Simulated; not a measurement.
# Fe2As2Mn2, r2SCAN: a self-consistent calculation at fixed positions

Program: an electronic-structure code (development build), plane waves with its own PAW datasets. The cell is strained, with displaced atoms. It was generated, and needn't be a real material.

## Input

Lengths are in Å, energies in eV and positions fractional. Keys for the starting density, mixing and convergence are left out.

```yaml
crystal:
  lattice:
    - [3.697374, 0.009633, 0.010835]
    - [0.009633, 3.668067, -0.004549]
    - [0.017354, -0.007286, 5.87756]
  atoms:
    - { symbol: Fe, position: [0.03755, 0.039148, 0.005452] }
    - { symbol: Fe, position: [0.482819, 0.481259, 0.022662] }
    - { symbol: As, position: [0.9964, 0.492284, 0.78049] }
    - { symbol: As, position: [0.479304, 0.054258, 0.260754] }
    - { symbol: Mn, position: [0.026902, 0.561959, 0.375614] }
    - { symbol: Mn, position: [0.516473, 0.025947, 0.667516] }
kpoints:
  mp_grid: { grid: [5, 5, 3], shift: [0.5, 0.0, 0.5] }
magnetization:
  spin_polarized: false
scf:
  occupations: { method: fermi_dirac }
  lower_state_search: "off"
hamiltonian:
  pseudopotentials: { kind: paw }
  xc: r2scan
basis:
  ecutwfc: 500
```

## Result

- Free energy: -26505.2027 eV per cell, -4417.5338 eV per atom (its zero depends on the PAW datasets)
- Energy extrapolated to zero smearing: -26505.0526 eV per cell
- Valence electrons: 92
- k-points at the start of the run: 38
- Spin: not polarised

Electrons near each atom are the smooth valence density's integral over a sphere (radii in Å: Fe 1.40, As 1.40, Mn 1.40). The spheres may overlap, only waves up to 11 Å⁻¹ are summed, and the values aren't ionic charges.

| Atom | Electrons |
|---|---|
| Fe 1 | 16.54 |
| Fe 2 | 16.55 |
| As 3 | 14.84 |
| As 4 | 14.83 |
| Mn 5 | 14.45 |
| Mn 6 | 14.48 |

Long-wave Fourier components of the smooth valence density, as the integral over the cell of the density times exp(-iG·r), in electrons:

| h k l | d, Å | Re | Im |
|---|---|---|---|
| 0 0 1 | 5.878 | 14.3 | -0.56 |
| 1 0 0 | 3.697 | -0.29 | -6.38 |
| 0 1 0 | 3.668 | -0.22 | -6.44 |
| 1 0 1 | 3.138 | -3.80 | 1.84 |
| 1 0 -1 | 3.121 | 4.37 | -8.16 |
| 0 1 -1 | 3.115 | -2.12 | -3.74 |
| 0 1 1 | 3.108 | 0.14 | -8.58 |
| 0 0 2 | 2.939 | -1.86 | 2.50 |
| 1 1 0 | 2.611 | -15.6 | 6.31 |
| 1 -1 0 | 2.597 | -14.8 | -6.55 |
| 1 1 1 | 2.388 | 30.5 | -10.9 |
| 1 1 -1 | 2.384 | 22.8 | -3.27 |
| 1 -1 1 | 2.381 | 23.9 | -2.19 |
| 1 -1 -1 | 2.370 | 33.7 | 5.98 |

This state isn't known to be the ground state. Spin polarisation was switched off, and a magnetic state may lie much lower.
